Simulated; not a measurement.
# Tm3SiMn3Ga2, PBE: a self-consistent calculation at fixed positions

Program: an electronic-structure code (development build), plane waves with its own PAW datasets. The cell is disordered. It was generated, and needn't be a real material.

## Input

Lengths are in Å, energies in eV and positions fractional. Keys for the starting density, mixing and convergence are left out.

```yaml
crystal:
  lattice:
    - [5.219201, -0.13369, 0.290207]
    - [0.622208, 6.189648, -0.666388]
    - [-0.374466, -0.264028, 5.916677]
  atoms:
    - { symbol: Tm, position: [0.029182, 0.721157, 0.458286] }
    - { symbol: Tm, position: [0.369277, 0.32144, 0.153074] }
    - { symbol: Tm, position: [0.89458, 0.001387, 0.995468] }
    - { symbol: Si, position: [0.118379, 0.441336, 0.774605] }
    - { symbol: Mn, position: [0.783229, 0.215612, 0.586767] }
    - { symbol: Mn, position: [0.411515, 0.851186, 0.154688] }
    - { symbol: Mn, position: [0.404797, 0.96943, 0.74572] }
    - { symbol: Ga, position: [0.542098, 0.58085, 0.552997] }
    - { symbol: Ga, position: [0.709539, 0.559225, 0.932412] }
kpoints:
  mp_grid: { grid: [4, 3, 3], shift: [0.0, 0.5, 0.5] }
magnetization:
  spin_polarized: false
scf:
  occupations: { method: fermi_dirac }
  lower_state_search: "off"
hamiltonian:
  pseudopotentials: { kind: paw }
  xc: pbe
basis:
  ecutwfc: 420
```

## Result

- Free energy: -58627.4530 eV per cell, -6514.1614 eV per atom (its zero depends on the PAW datasets)
- Energy extrapolated to zero smearing: -58626.7530 eV per cell
- Valence electrons: 144
- k-points at the start of the run: 19
- Spin: not polarised

Electrons near each atom are the smooth valence density's integral over a sphere (radii in Å: Tm 1.40, Si 1.40, Mn 1.40, Ga 1.40). The spheres may overlap, only waves up to 11 Å⁻¹ are summed, and the values aren't ionic charges.

| Atom | Electrons |
|---|---|
| Tm 1 | 20.93 |
| Tm 2 | 20.94 |
| Tm 3 | 20.89 |
| Si 4 | 3.27 |
| Mn 5 | 14.20 |
| Mn 6 | 14.24 |
| Mn 7 | 14.20 |
| Ga 8 | 12.20 |
| Ga 9 | 12.23 |

Long-wave Fourier components of the smooth valence density, as its integral over the cell times exp(-iG·r), in electrons:

| h k l | d, Å | Re | Im |
|---|---|---|---|
| 0 1 0 | 6.165 | 8.37 | 10.7 |
| 0 0 1 | 5.861 | 8.09 | -0.56 |
| 1 0 0 | 5.217 | -9.61 | 4.67 |
| 0 1 -1 | 4.624 | 18.0 | -19.7 |
| 1 1 0 | 4.123 | 15.0 | 8.77 |
| 0 1 1 | 3.950 | 18.3 | -6.33 |
| 1 0 1 | 3.905 | -30.4 | 2.45 |
| 1 0 -1 | 3.889 | 9.89 | -3.15 |
| 1 -1 0 | 3.855 | 7.01 | -10.4 |
| 1 1 -1 | 3.545 | -29.7 | -10.1 |
| 1 -1 1 | 3.381 | 25.5 | -1.38 |
| 1 1 1 | 3.222 | 13.1 | -0.82 |
| 0 2 0 | 3.083 | 0.71 | 2.93 |
| 1 -1 -1 | 3.081 | 27.8 | 24.3 |

This state isn't known to be the ground state.
